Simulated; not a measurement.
# Te4Be2, PBE: a self-consistent calculation at fixed positions

Program: an electronic-structure code (development build), plane waves with its own PAW datasets. The cell is a known structure type with other elements put in, at an estimated volume. It was generated, and needn't be a real material.

## Input

Lengths are in Å, energies in eV and positions fractional. Keys for the starting density, mixing and convergence are left out.

```yaml
crystal:
  lattice:
    - [0.0, 0.0, 5.578274]
    - [5.604439, 0.0, 0.0]
    - [2.80222, 5.235607, -2.789137]
  atoms:
    - { symbol: Te, position: [0.11501, 0.09919, 0.23002] }
    - { symbol: Te, position: [0.88499, 0.90081, 0.76998] }
    - { symbol: Te, position: [0.38499, 0.32921, 0.76998] }
    - { symbol: Te, position: [0.61501, 0.67079, 0.23002] }
    - { symbol: Be, position: [0.25, 0.0, 0.0] }
    - { symbol: Be, position: [0.75, 0.0, 0.0] }
kpoints:
  mp_grid: { grid: [4, 4, 4], shift: [0.0, 0.0, 0.0] }
magnetization:
  spin_polarized: false
scf:
  occupations: { method: cold, width: 0.2479 }
  lower_state_search: "off"
hamiltonian:
  pseudopotentials: { kind: paw }
  xc: pbe
basis:
  ecutwfc: 420
```

## Result

- Free energy: -28102.7917 eV per cell, -4683.7986 eV per atom (its zero depends on the PAW datasets)
- Energy extrapolated to zero smearing: -28102.7923 eV per cell
- Valence electrons: 68
- k-points at the start of the run: 18
- Spin: not polarised

Electrons near each atom are the smooth valence density's integral over a sphere (radii in Å: Te 1.40, Be 1.31). The spheres may overlap, only waves up to 11 Å⁻¹ are summed, and the values aren't ionic charges.

| Atom | Electrons |
|---|---|
| Te 1 | 14.17 |
| Te 2 | 14.17 |
| Te 3 | 14.17 |
| Te 4 | 14.17 |
| Be 5 | 2.83 |
| Be 6 | 2.83 |

Long-wave Fourier components of the smooth valence density, as its integral over the cell times exp(-iG·r), in electrons:

| h k l | d, Å | Re | Im |
|---|---|---|---|
| 0 0 1 | 5.236 | 9.29 | 0.00 |
| 0 1 0 | 4.941 | 11.2 | 0.00 |
| 0 1 1 | 4.941 | 11.2 | 0.00 |
| 1 1 1 | 3.155 | -37.8 | 0.00 |
| 1 1 -1 | 3.155 | 37.8 | 0.00 |
| 1 -1 0 | 3.155 | 37.8 | 0.00 |
| 1 -1 -2 | 3.155 | -37.8 | 0.00 |
| 0 1 2 | 2.963 | -3.38 | 0.00 |
| 0 1 -1 | 2.963 | -3.38 | 0.00 |
| 0 2 1 | 2.802 | -30.6 | 0.00 |
| 2 0 -1 | 2.789 | 33.9 | 0.00 |
| 0 0 2 | 2.618 | -31.0 | 0.00 |
| 0 2 0 | 2.471 | -2.79 | 0.00 |
| 0 2 2 | 2.471 | -2.79 | 0.00 |

This state isn't known to be the ground state.
